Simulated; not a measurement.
# K4Os2Br11, r2SCAN: a self-consistent calculation at fixed positions

Program: an electronic-structure code (development build), plane waves with its own PAW datasets. The cell is a crystal's, with a point defect. It was generated, and needn't be a real material.

## Input

Lengths are in Å, energies in eV and positions fractional. Keys for the starting density, mixing and convergence are left out.

```yaml
crystal:
  lattice:
    - [-5.241925, 0.014802, 5.227807]
    - [5.245084, 0.034553, 5.230967]
    - [0.019751, 10.472877, 0.049355]
  atoms:
    - { symbol: K, position: [0.003381, 0.514543, 0.256519] }
    - { symbol: K, position: [0.501403, 0.996347, 0.750434] }
    - { symbol: K, position: [0.001913, 0.512024, 0.757135] }
    - { symbol: K, position: [0.523184, 0.976553, 0.250732] }
    - { symbol: Os, position: [0.00045, 0.99789, 0.991945] }
    - { symbol: Os, position: [0.488229, 0.504649, 0.503902] }
    - { symbol: Br, position: [0.263676, 0.766722, 0.494876] }
    - { symbol: Br, position: [0.765224, 0.247288, 0.010688] }
    - { symbol: Br, position: [0.009415, 0.986448, 0.257676] }
    - { symbol: Br, position: [0.488889, 0.490985, 0.738661] }
    - { symbol: Br, position: [0.272546, 0.757963, 0.005723] }
    - { symbol: Br, position: [0.008042, 0.002898, 0.741734] }
    - { symbol: Br, position: [0.493446, 0.485473, 0.265937] }
    - { symbol: Br, position: [0.222196, 0.248799, 0.016084] }
    - { symbol: Br, position: [0.752587, 0.759648, 0.489046] }
    - { symbol: Br, position: [0.25912, 0.283008, 0.493099] }
    - { symbol: Br, position: [0.762012, 0.775059, 0.986903] }
kpoints:
  mp_grid: { grid: [3, 3, 2], shift: [0.0, 0.5, 0.5] }
magnetization:
  spin_polarized: false
scf:
  occupations: { method: fermi_dirac }
  lower_state_search: "off"
hamiltonian:
  pseudopotentials: { kind: paw }
  xc: r2scan
basis:
  ecutwfc: 500
```

## Result

- Free energy: -59702.1196 eV per cell, -3511.8894 eV per atom (its zero depends on the PAW datasets)
- Energy extrapolated to zero smearing: -59701.8676 eV per cell
- Valence electrons: 145
- k-points at the start of the run: 9
- Spin: not polarised

Electrons near each atom are the smooth valence density's integral over a sphere (radii in Å: K 1.40, Os 1.40, Br 1.40). The spheres may overlap, only waves up to 11 Å⁻¹ are summed, and the values aren't ionic charges.

| Atom | Electrons |
|---|---|
| K 1 | 7.78 |
| K 2 | 7.78 |
| K 3 | 7.77 |
| K 4 | 7.78 |
| Os 5 | 14.53 |
| Os 6 | 14.66 |
| Br 7 | 6.05 |
| Br 8 | 6.09 |
| Br 9 | 6.05 |
| Br 10 | 6.13 |
| Br 11 | 6.05 |
| Br 12 | 6.06 |
| Br 13 | 6.12 |
| Br 14 | 6.12 |
| Br 15 | 6.07 |
| Br 16 | 6.20 |
| Br 17 | 6.16 |

Long-wave Fourier components of the smooth valence density, as its integral over the cell times exp(-iG·r), in electrons:

| h k l | d, Å | Re | Im |
|---|---|---|---|
| 0 0 1 | 10.473 | 4.82 | -0.65 |
| 0 1 0 | 7.407 | 1.22 | 9.00 |
| 1 0 0 | 7.403 | 0.65 | -7.52 |
| 0 1 1 | 6.074 | 29.7 | -5.71 |
| 1 0 1 | 6.057 | 29.7 | 6.99 |
| 1 0 -1 | 6.034 | 29.3 | 6.56 |
| 0 1 -1 | 6.021 | 28.5 | -6.60 |
| 1 -1 0 | 5.244 | 24.4 | 4.72 |
| 0 0 2 | 5.236 | 13.3 | 2.52 |
| 1 1 0 | 5.229 | 13.7 | 2.77 |
| 1 1 1 | 4.696 | 4.27 | -1.45 |
| 1 -1 -1 | 4.696 | -7.41 | -0.90 |
| 1 -1 1 | 4.682 | -5.50 | 0.58 |
| 1 1 -1 | 4.661 | 3.17 | -3.21 |

This state isn't known to be the ground state.
